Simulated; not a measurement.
# Zr6Al2Fe, PBEsol: a self-consistent calculation at fixed positions

Program: an electronic-structure code (development build), plane waves with its own PAW datasets. The cell matches entry 8104156 of the Crystallography Open Database, at 1.004 times its volume per atom.

## Input

Lengths are in Å, energies in eV and positions fractional. Keys for the starting density, mixing and convergence are left out.

```yaml
crystal:
  lattice:
    - [7.9306865, 0.0, 0.0]
    - [-3.96534325, 6.86817857, 0.0]
    - [0.0, 0.0, 3.3645367]
  atoms:
    - { symbol: Zr, position: [0.2531, 0.0, 0.5] }
    - { symbol: Zr, position: [0.7469, 0.7469, 0.5] }
    - { symbol: Zr, position: [0.0, 0.2531, 0.5] }
    - { symbol: Al, position: [0.3333, 0.6667, 0.5] }
    - { symbol: Al, position: [0.6667, 0.3333, 0.5] }
    - { symbol: Fe, position: [0.0, 0.0, 0.0] }
    - { symbol: Zr, position: [0.6035, 0.0, 0.0] }
    - { symbol: Zr, position: [0.3965, 0.3965, 0.0] }
    - { symbol: Zr, position: [0.0, 0.6035, 0.0] }
kpoints:
  mp_grid: { grid: [3, 3, 5], shift: [0.0, 0.0, 0.0] }
magnetization:
  spin_polarized: false
scf:
  occupations: { method: fermi_dirac }
  lower_state_search: "off"
hamiltonian:
  pseudopotentials: { kind: paw }
  xc: pbesol
basis:
  ecutwfc: 420
```

## Result

- Free energy: -30272.6012 eV per cell, -3363.6224 eV per atom (its zero depends on the PAW datasets)
- Energy extrapolated to zero smearing: -30272.4136 eV per cell
- Valence electrons: 94
- k-points at the start of the run: 12
- Spin: not polarised

Electrons near each atom are the smooth valence density's integral over a sphere (radii in Å: Zr 1.40, Al 1.40, Fe 1.40). The spheres may overlap, only waves up to 11 Å⁻¹ are summed, and the values aren't ionic charges.

| Atom | Electrons |
|---|---|
| Zr 1 | 10.11 |
| Zr 2 | 10.11 |
| Zr 3 | 10.11 |
| Al 4 | 2.21 |
| Al 5 | 2.21 |
| Fe 6 | 15.99 |
| Zr 7 | 10.00 |
| Zr 8 | 10.00 |
| Zr 9 | 10.00 |

Long-wave Fourier components of the smooth valence density, as its integral over the cell times exp(-iG·r), in electrons:

| h k l | d, Å | Re | Im |
|---|---|---|---|
| 0 1 0 | 6.868 | 16.5 | 0.00 |
| 1 0 0 | 6.868 | 16.5 | 0.00 |
| 1 -1 0 | 6.868 | 16.5 | 0.00 |
| 1 1 0 | 3.965 | -2.80 | 1.09 |
| 2 -1 0 | 3.965 | -2.80 | -1.09 |
| 1 -2 0 | 3.965 | -2.80 | 1.09 |
| 0 2 0 | 3.434 | 15.1 | 0.00 |
| 2 0 0 | 3.434 | 15.1 | 0.00 |
| 2 -2 0 | 3.434 | 15.1 | 0.00 |
| 0 0 1 | 3.365 | 10.4 | 0.00 |
| 0 1 1 | 3.022 | 2.92 | 0.00 |
| 0 1 -1 | 3.022 | 2.92 | 0.00 |
| 1 0 1 | 3.022 | 2.92 | 0.00 |
| 1 0 -1 | 3.022 | 2.92 | 0.00 |

This state isn't known to be the ground state.
